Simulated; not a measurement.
# NaRuO2, a composed functional: a self-consistent calculation at fixed positions

Program: an electronic-structure code (development build), plane waves with its own PAW datasets. The cell is a crystal's, with a point defect. It was generated, and needn't be a real material.

## Input

Lengths are in Å, energies in eV and positions fractional. Keys for the starting density, mixing and convergence are left out.

```yaml
crystal:
  lattice:
    - [1.494674, 2.58913, 0.000131]
    - [-1.494543, 2.589054, 0.000353]
    - [-0.000447, -1.72555, 5.445155]
  atoms:
    - { symbol: Na, position: [0.514639, 0.492252, 0.497512] }
    - { symbol: Ru, position: [0.999477, 0.016999, 0.998486] }
    - { symbol: O, position: [0.255544, 0.218316, 0.704116] }
    - { symbol: O, position: [0.779662, 0.764845, 0.295895] }
kpoints:
  mp_grid: { grid: [7, 7, 4], shift: [0.5, 0.5, 0.5] }
magnetization:
  spin_polarized: false
scf:
  occupations: { method: fermi_dirac }
  lower_state_search: "off"
hamiltonian:
  pseudopotentials: { kind: paw }
  xc: { exchange: r2scan, correlation: pbe }
basis:
  ecutwfc: 500
```

## Result

- Free energy: -8512.8909 eV per cell, -2128.2227 eV per atom (its zero depends on the PAW datasets)
- Energy extrapolated to zero smearing: -8512.8497 eV per cell
- Valence electrons: 37
- k-points at the start of the run: 98
- Spin: not polarised

Electrons near each atom are the smooth valence density's integral over a sphere (radii in Å: Na 1.40, Ru 1.40, O 0.95). The spheres may overlap, only waves up to 11 Å⁻¹ are summed, and the values aren't ionic charges.

| Atom | Electrons |
|---|---|
| Na 1 | 9.44 |
| Ru 2 | 14.60 |
| O 3 | 5.59 |
| O 4 | 5.59 |

Long-wave Fourier components of the smooth valence density, as the integral over the cell of the density times exp(-iG·r), in electrons:

| h k l | d, Å | Re | Im |
|---|---|---|---|
| 0 0 1 | 5.445 | 2.17 | 0.00 |
| 0 0 2 | 2.723 | 8.19 | 0.37 |
| 1 1 -1 | 2.557 | 2.31 | -0.57 |
| 1 0 0 | 2.557 | 2.45 | 0.53 |
| 0 1 0 | 2.557 | 2.94 | -1.09 |
| 1 1 0 | 2.468 | 6.39 | -0.64 |
| 1 0 -1 | 2.468 | 6.43 | 0.13 |
| 0 1 -1 | 2.468 | 6.27 | -1.11 |
| 0 1 1 | 2.187 | 18.3 | 0.03 |
| 1 0 1 | 2.187 | 18.5 | -1.03 |
| 1 1 -2 | 2.187 | 18.5 | -1.59 |
| 1 1 1 | 2.029 | 3.55 | -0.59 |
| 1 0 -2 | 2.029 | 3.55 | 0.25 |
| 0 1 -2 | 2.029 | 3.09 | -0.72 |

This state isn't known to be the ground state.
